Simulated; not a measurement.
# Th2, r2SCAN: a self-consistent calculation at fixed positions

Program: an electronic-structure code (development build), plane waves with its own PAW datasets. The cell is a known structure type with other elements put in, at an estimated volume. It was generated, and needn't be a real material.

## Input

Lengths are in Å, energies in eV and positions fractional. Keys for the starting density, mixing and convergence are left out.

```yaml
crystal:
  lattice:
    - [1.859702, 3.221094, 0.0]
    - [-1.859702, 3.221094, 0.0]
    - [0.0, 0.0, 5.884819]
  atoms:
    - { symbol: Th, position: [0.33333, 0.33334, 0.25] }
    - { symbol: Th, position: [0.66666, 0.66667, 0.75] }
kpoints:
  mp_grid: { grid: [6, 6, 3], shift: [0.0, 0.0, 0.0] }
magnetization:
  spin_polarized: false
scf:
  occupations: { method: fermi_dirac }
  lower_state_search: "off"
hamiltonian:
  pseudopotentials: { kind: paw }
  xc: r2scan
basis:
  ecutwfc: 500
```

## Result

- Free energy: -26488.9780 eV per cell, -13244.4890 eV per atom (its zero depends on the PAW datasets)
- Energy extrapolated to zero smearing: -26488.9259 eV per cell
- Valence electrons: 24
- k-points at the start of the run: 14
- Spin: not polarised

Electrons near each atom are the smooth valence density's integral over a sphere (radii in Å: Th 1.40). The spheres may overlap, only waves up to 11 Å⁻¹ are summed, and the values aren't ionic charges.

| Atom | Electrons |
|---|---|
| Th 1 | 8.54 |
| Th 2 | 8.54 |

Long-wave Fourier components of the smooth valence density, as its integral over the cell times exp(-iG·r), in electrons:

| h k l | d, Å | Re | Im |
|---|---|---|---|
| 0 1 0 | 3.221 | -4.32 | 0.00 |
| 1 1 0 | 3.221 | -4.32 | 0.00 |
| 1 0 0 | 3.221 | -4.32 | 0.00 |
| 0 0 2 | 2.942 | -7.09 | 0.00 |
| 0 1 1 | 2.825 | -5.59 | 0.00 |
| 0 1 -1 | 2.825 | 5.59 | 0.00 |
| 1 0 1 | 2.825 | -5.59 | 0.00 |
| 1 0 -1 | 2.825 | 5.59 | 0.00 |
| 1 1 1 | 2.825 | 5.59 | 0.00 |
| 1 1 -1 | 2.825 | -5.59 | 0.00 |
| 0 1 2 | 2.172 | 1.59 | 0.00 |
| 0 1 -2 | 2.172 | 1.59 | 0.00 |
| 1 0 2 | 2.172 | 1.59 | 0.00 |
| 1 0 -2 | 2.172 | 1.59 | 0.00 |

This state isn't known to be the ground state.
